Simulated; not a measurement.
# As2Ni2Na2, PBE: a self-consistent calculation at fixed positions

Program: an electronic-structure code (development build), plane waves with its own PAW datasets. The cell is a known structure type with other elements put in, then strained and with its atoms displaced. It was generated, and needn't be a real material.

## Input

Lengths are in Å, energies in eV and positions fractional. Keys for the starting density, mixing and convergence are left out.

```yaml
crystal:
  lattice:
    - [4.504285, -0.030964, 0.120341]
    - [-0.030964, 4.354498, -0.030083]
    - [0.194257, -0.04856, 7.02676]
  atoms:
    - { symbol: As, position: [0.22551, 0.269685, 0.220841] }
    - { symbol: As, position: [0.731001, 0.745735, 0.79679] }
    - { symbol: Ni, position: [0.749298, 0.24685, 0.003033] }
    - { symbol: Ni, position: [0.207939, 0.732023, 0.0208] }
    - { symbol: Na, position: [0.273356, 0.250933, 0.639759] }
    - { symbol: Na, position: [0.737826, 0.76538, 0.36975] }
kpoints:
  mp_grid: { grid: [4, 4, 3], shift: [0.0, 0.0, 0.0] }
magnetization:
  spin_polarized: false
scf:
  occupations: { method: fermi_dirac }
  lower_state_search: "off"
hamiltonian:
  pseudopotentials: { kind: paw }
  xc: pbe
basis:
  ecutwfc: 420
```

## Result

- Free energy: -24365.0858 eV per cell, -4060.8476 eV per atom (its zero depends on the PAW datasets)
- Energy extrapolated to zero smearing: -24364.9651 eV per cell
- Valence electrons: 84
- k-points at the start of the run: 26
- Spin: not polarised

Electrons near each atom are the smooth valence density's integral over a sphere (radii in Å: As 1.40, Ni 1.38, Na 1.40). The spheres may overlap, only waves up to 11 Å⁻¹ are summed, and the values aren't ionic charges.

| Atom | Electrons |
|---|---|
| As 1 | 13.90 |
| As 2 | 13.87 |
| Ni 3 | 17.19 |
| Ni 4 | 17.21 |
| Na 5 | 8.22 |
| Na 6 | 8.22 |

Long-wave Fourier components of the smooth valence density, as its integral over the cell times exp(-iG·r), in electrons:

| h k l | d, Å | Re | Im |
|---|---|---|---|
| 0 0 1 | 7.019 | 29.4 | -2.57 |
| 1 0 0 | 4.499 | 2.79 | 0.66 |
| 0 1 0 | 4.354 | -2.62 | -0.04 |
| 1 0 1 | 3.884 | -8.30 | -2.47 |
| 0 1 -1 | 3.722 | 7.43 | -0.03 |
| 1 0 -1 | 3.698 | 17.4 | 5.42 |
| 0 1 1 | 3.678 | -11.6 | 1.47 |
| 0 0 2 | 3.509 | 7.17 | -2.03 |
| 1 -1 0 | 3.150 | 6.02 | 2.14 |
| 1 1 0 | 3.108 | -7.18 | 4.79 |
| 1 -1 1 | 2.926 | -27.5 | 1.12 |
| 1 1 1 | 2.872 | 30.6 | 2.30 |
| 1 0 2 | 2.843 | -21.2 | 0.96 |
| 1 -1 -1 | 2.824 | -33.1 | -3.49 |

This state isn't known to be the ground state.
